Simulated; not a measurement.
# AgPdSe4Al2, a composed functional: a self-consistent calculation at fixed positions

Program: an electronic-structure code (development build), plane waves with its own PAW datasets. The cell is a crystal's, with a point defect. It was generated, and needn't be a real material.

## Input

Lengths are in Å, energies in eV and positions fractional. Keys for the starting density, mixing and convergence are left out.

```yaml
crystal:
  lattice:
    - [0.042224, 5.841714, 0.039412]
    - [5.848751, 0.042224, 0.063641]
    - [2.888054, 2.906402, -5.459067]
  atoms:
    - { symbol: Ag, position: [0.997865, 0.003792, 0.994991] }
    - { symbol: Pd, position: [0.750963, 0.255719, 0.501907] }
    - { symbol: Se, position: [0.367691, 0.396472, 0.75787] }
    - { symbol: Se, position: [0.604706, 0.132755, 0.246706] }
    - { symbol: Se, position: [0.871086, 0.860558, 0.755857] }
    - { symbol: Se, position: [0.145156, 0.619591, 0.248873] }
    - { symbol: Al, position: [0.496132, 0.500595, 0.008956] }
    - { symbol: Al, position: [0.251685, 0.752878, 0.496594] }
kpoints:
  mp_grid: { grid: [4, 4, 3], shift: [0.0, 0.5, 0.5] }
magnetization:
  spin_polarized: false
scf:
  occupations: { method: fermi_dirac }
  lower_state_search: "off"
hamiltonian:
  pseudopotentials: { kind: paw }
  xc: { exchange: rpbe, correlation: pbe }
basis:
  ecutwfc: 420
```

## Result

- Free energy: -37564.4099 eV per cell, -4695.5512 eV per atom (its zero depends on the PAW datasets)
- Energy extrapolated to zero smearing: -37564.3153 eV per cell
- Valence electrons: 107
- k-points at the start of the run: 24
- Spin: not polarised

Electrons near each atom are the smooth valence density's integral over a sphere (radii in Å: Ag 1.40, Pd 1.40, Se 1.40, Al 1.40). The spheres may overlap, only waves up to 11 Å⁻¹ are summed, and the values aren't ionic charges.

| Atom | Electrons |
|---|---|
| Ag 1 | 18.19 |
| Pd 2 | 17.26 |
| Se 3 | 15.19 |
| Se 4 | 15.20 |
| Se 5 | 15.20 |
| Se 6 | 15.23 |
| Al 7 | 2.29 |
| Al 8 | 2.16 |

Long-wave Fourier components of the smooth valence density, as its integral over the cell times exp(-iG·r), in electrons:

| h k l | d, Å | Re | Im |
|---|---|---|---|
| 0 0 1 | 5.509 | 2.54 | 0.56 |
| 0 1 0 | 5.211 | 11.2 | -12.7 |
| 1 0 0 | 5.189 | 12.5 | 11.3 |
| 1 0 1 | 5.133 | 11.8 | -10.3 |
| 0 1 1 | 5.120 | 12.3 | 12.5 |
| 1 1 1 | 4.162 | 1.01 | 2.00 |
| 1 -1 0 | 4.103 | 1.05 | 1.43 |
| 1 1 0 | 3.361 | 27.5 | 45.8 |
| 1 -1 1 | 3.300 | 26.4 | 46.8 |
| 1 1 2 | 3.283 | 25.9 | -45.9 |
| 1 -1 -1 | 3.282 | 29.3 | -44.8 |
| 0 1 -1 | 3.140 | 15.2 | 11.8 |
| 1 0 -1 | 3.128 | 14.3 | -14.1 |
| 1 0 2 | 3.091 | 15.0 | 14.8 |

This state isn't known to be the ground state.
